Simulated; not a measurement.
# YS, a composed functional: a self-consistent calculation at fixed positions

Program: an electronic-structure code (development build), plane waves with its own PAW datasets. The cell matches entry 1539528 of the Crystallography Open Database, at 1.039 times its volume per atom.

## Input

Lengths are in Å, energies in eV and positions fractional. Keys for the starting density, mixing and convergence are left out.

```yaml
crystal:
  lattice:
    - [0.0, 2.778562, 2.778562]
    - [2.778562, 0.0, 2.778562]
    - [2.778562, 2.778562, 0.0]
  atoms:
    - { symbol: "Y", position: [0.5, 0.5, 0.5] }
    - { symbol: S, position: [0.0, 0.0, 0.0] }
kpoints:
  mp_grid: { grid: [6, 6, 6], shift: [0.0, 0.0, 0.0] }
magnetization:
  spin_polarized: false
scf:
  occupations: { method: gaussian, width: 0.0191 }
  lower_state_search: "off"
hamiltonian:
  pseudopotentials: { kind: paw }
  xc: { exchange: { slater: 0.75, pbe: 0.25 }, correlation: lyp }
basis:
  ecutwfc: 420
```

## Result

- Free energy: -4607.8729 eV per cell, -2303.9364 eV per atom (its zero depends on the PAW datasets)
- Energy extrapolated to zero smearing: -4607.8727 eV per cell
- Valence electrons: 17
- k-points at the start of the run: 16
- Spin: not polarised

Electrons near each atom are the smooth valence density's integral over a sphere (radii in Å: Y 1.40, S 1.32). The spheres may overlap, only waves up to 11 Å⁻¹ are summed, and the values aren't ionic charges.

| Atom | Electrons |
|---|---|
| Y 1 | 8.95 |
| S 2 | 5.46 |

Long-wave Fourier components of the smooth valence density, as its integral over the cell times exp(-iG·r), in electrons:

| h k l | d, Å | Re | Im |
|---|---|---|---|
| 1 1 1 | 3.208 | -2.70 | 0.00 |
| 0 1 0 | 3.208 | -2.70 | 0.00 |
| 1 0 0 | 3.208 | -2.70 | 0.00 |
| 0 0 1 | 3.208 | -2.70 | 0.00 |
| 0 1 1 | 2.779 | 7.05 | 0.00 |
| 1 0 1 | 2.779 | 7.05 | 0.00 |
| 1 1 0 | 2.779 | 7.05 | 0.00 |
| 0 1 -1 | 1.965 | 3.46 | 0.00 |
| 1 0 -1 | 1.965 | 3.46 | 0.00 |
| 1 1 2 | 1.965 | 3.46 | 0.00 |
| 1 2 1 | 1.965 | 3.46 | 0.00 |
| 1 -1 0 | 1.965 | 3.46 | 0.00 |
| 2 1 1 | 1.965 | 3.46 | 0.00 |
| 0 2 1 | 1.675 | -1.64 | 0.00 |

This state isn't known to be the ground state.
